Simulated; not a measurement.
# S2SmRb, r2SCAN: a self-consistent calculation at fixed positions

Program: an electronic-structure code (development build), plane waves with its own PAW datasets. The cell is a known structure type with other elements put in, at an estimated volume. It was generated, and needn't be a real material.

## Input

Lengths are in Å, energies in eV and positions fractional. Keys for the starting density, mixing and convergence are left out.

```yaml
crystal:
  lattice:
    - [2.085641, 3.612434, 0.0]
    - [-2.085641, 3.612434, 0.0]
    - [0.0, -2.408289, 7.682287]
  atoms:
    - { symbol: S, position: [0.2337, 0.2337, 0.7011] }
    - { symbol: S, position: [0.7663, 0.7663, 0.2989] }
    - { symbol: Sm, position: [0.5, 0.5, 0.5] }
    - { symbol: Rb, position: [0.0, 0.0, 0.0] }
kpoints:
  mp_grid: { grid: [5, 5, 3], shift: [0.0, 0.0, 0.5] }
magnetization:
  spin_polarized: false
scf:
  occupations: { method: fermi_dirac, width: 0.0781 }
  lower_state_search: standard
hamiltonian:
  pseudopotentials: { kind: paw }
  xc: r2scan
basis:
  ecutwfc: 500
```

## Result

- Free energy: -13350.7647 eV per cell, -3337.6912 eV per atom (its zero depends on the PAW datasets)
- Energy extrapolated to zero smearing: -13350.6860 eV per cell
- Valence electrons: 37
- k-points at the start of the run: 24
- Spin: not polarised

Electrons near each atom are the smooth valence density's integral over a sphere (radii in Å: S 1.32, Sm 1.40, Rb 1.40). The spheres may overlap, only waves up to 11 Å⁻¹ are summed, and the values aren't ionic charges.

| Atom | Electrons |
|---|---|
| S 1 | 5.35 |
| S 2 | 5.35 |
| Sm 3 | 13.55 |
| Rb 4 | 7.48 |

Long-wave Fourier components of the smooth valence density, as its integral over the cell times exp(-iG·r), in electrons:

| h k l | d, Å | Re | Im |
|---|---|---|---|
| 0 0 1 | 7.682 | -9.70 | 0.00 |
| 0 0 2 | 3.841 | 9.69 | 0.00 |
| 1 1 -1 | 3.569 | -4.14 | 0.00 |
| 0 1 0 | 3.569 | -4.14 | 0.00 |
| 1 0 0 | 3.569 | -4.14 | 0.00 |
| 1 1 0 | 3.447 | 8.07 | 0.00 |
| 0 1 -1 | 3.447 | 8.09 | 0.00 |
| 1 0 -1 | 3.447 | 8.09 | 0.00 |
| 1 1 -2 | 3.061 | 18.2 | 0.00 |
| 0 1 1 | 3.061 | 18.2 | 0.00 |
| 1 0 1 | 3.061 | 18.2 | 0.00 |
| 0 1 -2 | 2.843 | -1.91 | 0.00 |
| 1 1 1 | 2.843 | -1.90 | 0.00 |
| 1 0 -2 | 2.843 | -1.91 | 0.00 |

This state isn't known to be the ground state.
